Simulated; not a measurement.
# Ba2LuGe2, r2SCAN: a self-consistent calculation at fixed positions

Program: an electronic-structure code (development build), plane waves with its own PAW datasets. The cell is a known structure type with other elements put in, at an estimated volume. It was generated, and needn't be a real material.

## Input

Lengths are in Å, energies in eV and positions fractional. Keys for the starting density, mixing and convergence are left out.

```yaml
crystal:
  lattice:
    - [4.840877, 0.0, 0.0]
    - [-2.420439, 4.192327, 0.0]
    - [0.0, 0.0, 7.697693]
  atoms:
    - { symbol: Ba, position: [0.3333, 0.6667, 0.6415] }
    - { symbol: Ba, position: [0.6667, 0.3333, 0.3585] }
    - { symbol: Lu, position: [0.0, 0.0, 0.0] }
    - { symbol: Ge, position: [0.3333, 0.6667, 0.25137] }
    - { symbol: Ge, position: [0.6667, 0.3333, 0.74863] }
kpoints:
  mp_grid: { grid: [4, 4, 3], shift: [0.0, 0.0, 0.0] }
magnetization:
  spin_polarized: false
scf:
  occupations: { method: fermi_dirac, width: 0.012 }
  lower_state_search: "off"
hamiltonian:
  pseudopotentials: { kind: paw }
  xc: r2scan
basis:
  ecutwfc: 500
```

## Result

- Free energy: -35278.2241 eV per cell, -7055.6448 eV per atom (its zero depends on the PAW datasets)
- Energy extrapolated to zero smearing: -35278.2209 eV per cell
- Valence electrons: 73
- k-points at the start of the run: 17
- Spin: not polarised

Electrons near each atom are the smooth valence density's integral over a sphere (radii in Å: Ba 1.40, Lu 1.40, Ge 1.40). The spheres may overlap, only waves up to 11 Å⁻¹ are summed, and the values aren't ionic charges.

| Atom | Electrons |
|---|---|
| Ba 1 | 7.50 |
| Ba 2 | 7.50 |
| Lu 3 | 22.54 |
| Ge 4 | 13.05 |
| Ge 5 | 13.05 |

Long-wave Fourier components of the smooth valence density, as its integral over the cell times exp(-iG·r), in electrons:

| h k l | d, Å | Re | Im |
|---|---|---|---|
| 0 0 1 | 7.698 | 12.6 | 0.00 |
| 0 1 0 | 4.192 | 2.98 | 0.00 |
| 1 0 0 | 4.192 | 2.98 | 0.00 |
| 1 -1 0 | 4.192 | 2.96 | 0.00 |
| 0 0 2 | 3.849 | -5.10 | 0.00 |
| 0 1 1 | 3.682 | 34.6 | 0.00 |
| 0 1 -1 | 3.682 | 9.48 | 0.00 |
| 1 0 1 | 3.682 | 9.48 | 0.00 |
| 1 0 -1 | 3.682 | 34.6 | 0.00 |
| 1 -1 1 | 3.682 | 34.6 | 0.00 |
| 1 -1 -1 | 3.682 | 9.48 | 0.00 |
| 0 1 2 | 2.835 | 31.2 | 0.00 |
| 0 1 -2 | 2.835 | 21.6 | 0.00 |
| 1 0 2 | 2.835 | 21.6 | 0.00 |

This state isn't known to be the ground state.
